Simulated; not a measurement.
# Tm2I2O2, a composed functional: a self-consistent calculation at fixed positions

Program: an electronic-structure code (development build), plane waves with its own PAW datasets. The cell is a known structure type with other elements put in, at an estimated volume. It was generated, and needn't be a real material.

## Input

Lengths are in Å, energies in eV and positions fractional. Keys for the starting density, mixing and convergence are left out.

```yaml
crystal:
  lattice:
    - [3.81203, 0.0, 0.0]
    - [0.0, 3.81203, 0.0]
    - [0.0, 0.0, 9.078332]
  atoms:
    - { symbol: Tm, position: [0.75, 0.75, 0.38386], spin: 2.0 }
    - { symbol: Tm, position: [0.25, 0.25, 0.61614], spin: -2.0 }
    - { symbol: I, position: [0.25, 0.25, 0.17918] }
    - { symbol: I, position: [0.75, 0.75, 0.82082] }
    - { symbol: O, position: [0.75, 0.25, 0.5] }
    - { symbol: O, position: [0.25, 0.75, 0.5] }
kpoints:
  mp_grid: { grid: [5, 5, 2], shift: [0, 0, 0] }
magnetization:
  spin_polarized: true
scf:
  occupations: { method: gaussian, width: 0.0561 }
hamiltonian:
  pseudopotentials: { kind: paw }
  xc:
    exchange: pbe
    correlation: pbe
    exx: [{ coeff: 0.38, omega: 1.05 }, { coeff: 0.132 }]
basis:
  ecutwfc: 420
```

## Result

- Free energy: -42002.0990 eV per cell, -7000.3498 eV per atom (its zero depends on the PAW datasets)
- Energy extrapolated to zero smearing: -42002.0990 eV per cell
- Valence electrons: 92
- k-points at the start of the run: 12
- Spin: collinear
- Total spin moment of the cell: about 0.0 μB

Electrons near each atom are the smooth valence density's integral over a sphere (radii in Å: Tm 1.40, I 1.40, O 0.95). The spheres may overlap, only waves up to 11 Å⁻¹ are summed, and the values aren't ionic charges. The spin moments are the program's own, from other spheres that don't overlap.

| Atom | Electrons | Spin moment, μB |
|---|---|---|
| Tm 1 | 20.89 | 1.98 |
| Tm 2 | 20.89 | -1.98 |
| I 3 | 15.19 | 0.00 |
| I 4 | 15.19 | 0.00 |
| O 5 | 5.87 | 0.00 |
| O 6 | 5.87 | 0.00 |

Long-wave Fourier components of the smooth valence density, as its integral over the cell times exp(-iG·r), in electrons:

| h k l | d, Å | Re | Im |
|---|---|---|---|
| 0 0 1 | 9.078 | -30.3 | 0.00 |
| 0 0 2 | 4.539 | -1.63 | 0.00 |
| 0 1 1 | 3.515 | 1.74 | 0.01 |
| 0 1 -1 | 3.515 | -1.74 | -0.01 |
| 1 0 1 | 3.515 | 1.74 | 0.00 |
| 1 0 -1 | 3.515 | -1.74 | 0.00 |
| 0 0 3 | 3.026 | -10.8 | 0.00 |
| 0 1 2 | 2.919 | -45.8 | 0.00 |
| 0 1 -2 | 2.919 | 45.8 | 0.00 |
| 1 0 2 | 2.919 | -45.8 | 0.00 |
| 1 0 -2 | 2.919 | 45.8 | 0.00 |
| 1 1 0 | 2.696 | -38.9 | 0.00 |
| 1 -1 0 | 2.696 | 38.9 | 0.00 |
| 1 1 1 | 2.584 | 5.37 | -0.01 |

This state isn't known to be the ground state. An open f shell has many self-consistent states, and a run often ends in a higher one.
